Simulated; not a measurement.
# NiRh3N, B3LYP: a self-consistent calculation at fixed positions

Program: an electronic-structure code (development build), plane waves with its own PAW datasets. The cell is a known structure type with other elements put in, at an estimated volume. It was generated, and needn't be a real material.

## Input

Lengths are in Å, energies in eV and positions fractional. Keys for the starting density, mixing and convergence are left out.

```yaml
crystal:
  lattice:
    - [3.86277716, 0.0, 0.0]
    - [0.0, 3.86277716, 0.0]
    - [0.0, 0.0, 3.86277716]
  atoms:
    - { symbol: Ni, position: [0.0, 0.0, 0.0] }
    - { symbol: Rh, position: [0.0, 0.5, 0.5] }
    - { symbol: Rh, position: [0.5, 0.0, 0.5] }
    - { symbol: Rh, position: [0.5, 0.5, 0.0] }
    - { symbol: "N", position: [0.5, 0.5, 0.5] }
kpoints:
  mp_grid: { grid: [3, 3, 3], shift: [0, 0, 0] }
magnetization:
  spin_polarized: false
scf:
  occupations: { method: fermi_dirac }
hamiltonian:
  pseudopotentials: { kind: paw }
  xc: b3lyp
basis:
  ecutwfc: 420
```

## Result

The hybrid ran on the mesh above. Its free energy and density were then corrected to a 5×5×5 mesh, by adding the change that a BLYP run showed between the two meshes.

- Free energy: -25471.8322 eV per cell, -5094.3664 eV per atom (its zero depends on the PAW datasets)
- Valence electrons: 74
- k-points at the start of the run: 4
- Spin: not polarised

Electrons near each atom are the smooth valence density's integral over a sphere (radii in Å: Ni 1.38, Rh 1.40, N 1.02). The spheres may overlap, only waves up to 11 Å⁻¹ are summed, and the values aren't ionic charges.

| Atom | Electrons |
|---|---|
| Ni 1 | 17.67 |
| Rh 2 | 16.88 |
| Rh 3 | 16.88 |
| Rh 4 | 16.88 |
| N 5 | 5.55 |

Long-wave Fourier components of the smooth valence density, as its integral over the cell times exp(-iG·r), in electrons:

| h k l | d, Å | Re | Im |
|---|---|---|---|
| 0 0 1 | 3.863 | -1.33 | 0.00 |
| 0 1 0 | 3.863 | -1.33 | 0.00 |
| 1 0 0 | 3.863 | -1.33 | 0.00 |
| 0 1 1 | 2.731 | 6.16 | 0.00 |
| 0 1 -1 | 2.731 | 6.16 | 0.00 |
| 1 0 1 | 2.731 | 6.16 | 0.00 |
| 1 0 -1 | 2.731 | 6.16 | 0.00 |
| 1 1 0 | 2.731 | 6.16 | 0.00 |
| 1 -1 0 | 2.731 | 6.16 | 0.00 |
| 1 1 1 | 2.230 | 32.4 | 0.00 |
| 1 1 -1 | 2.230 | 32.4 | 0.00 |
| 1 -1 1 | 2.230 | 32.4 | 0.00 |
| 1 -1 -1 | 2.230 | 32.4 | 0.00 |
| 0 0 2 | 1.931 | 31.2 | 0.00 |

This state isn't known to be the ground state.
